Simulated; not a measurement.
# HGaSnCa, PBE: a self-consistent calculation at fixed positions

Program: an electronic-structure code (development build), plane waves with its own PAW datasets. The cell is a crystal's, with a point defect. It was generated, and needn't be a real material.

## Input

Lengths are in Å, energies in eV and positions fractional. Keys for the starting density, mixing and convergence are left out.

```yaml
crystal:
  lattice:
    - [2.294508, 3.855442, -0.075414]
    - [-2.106043, 3.746632, -0.017051]
    - [-0.066117, -0.060478, 5.135725]
  atoms:
    - { symbol: H, position: [0.667826, 0.656216, 0.966092] }
    - { symbol: Ga, position: [0.314121, 0.348198, 0.450685] }
    - { symbol: Sn, position: [0.646878, 0.68812, 0.612943] }
    - { symbol: Ca, position: [0.024671, 0.991852, 0.015809] }
kpoints:
  mp_grid: { grid: [5, 5, 4], shift: [0.0, 0.5, 0.5] }
magnetization:
  spin_polarized: false
scf:
  occupations: { method: gaussian, width: 0.0356 }
  lower_state_search: "off"
hamiltonian:
  pseudopotentials: { kind: paw }
  xc: pbe
basis:
  ecutwfc: 420
```

## Result

- Free energy: -11640.8380 eV per cell, -2910.2095 eV per atom (its zero depends on the PAW datasets)
- Energy extrapolated to zero smearing: -11640.8380 eV per cell
- Valence electrons: 38
- k-points at the start of the run: 50
- Spin: not polarised

Electrons near each atom are the smooth valence density's integral over a sphere (radii in Å: H 0.66, Ga 1.40, Sn 1.40, Ca 1.40). The spheres may overlap, only waves up to 11 Å⁻¹ are summed, and the values aren't ionic charges.

| Atom | Electrons |
|---|---|
| H 1 | 0.66 |
| Ga 2 | 12.05 |
| Sn 3 | 12.46 |
| Ca 4 | 8.36 |

Long-wave Fourier components of the smooth valence density, as the integral over the cell of the density times exp(-iG·r), in electrons:

| h k l | d, Å | Re | Im |
|---|---|---|---|
| 0 0 1 | 5.133 | -10.8 | 3.34 |
| 1 0 0 | 3.888 | -3.82 | -2.01 |
| 1 1 0 | 3.797 | -4.15 | -1.04 |
| 0 1 0 | 3.726 | -3.49 | 1.59 |
| 1 0 -1 | 3.151 | 20.0 | 5.58 |
| 1 1 -1 | 3.087 | 5.96 | -1.35 |
| 1 0 1 | 3.050 | 5.27 | -0.03 |
| 0 1 1 | 3.030 | 5.22 | 1.15 |
| 1 1 1 | 3.020 | 20.0 | -5.05 |
| 0 1 -1 | 3.001 | 19.8 | 3.16 |
| 0 0 2 | 2.567 | 13.1 | -2.94 |
| 2 1 0 | 2.241 | 18.0 | 0.74 |
| 1 -1 0 | 2.198 | 17.4 | 2.19 |
| 1 0 -2 | 2.176 | -7.38 | -5.83 |

This state isn't known to be the ground state.
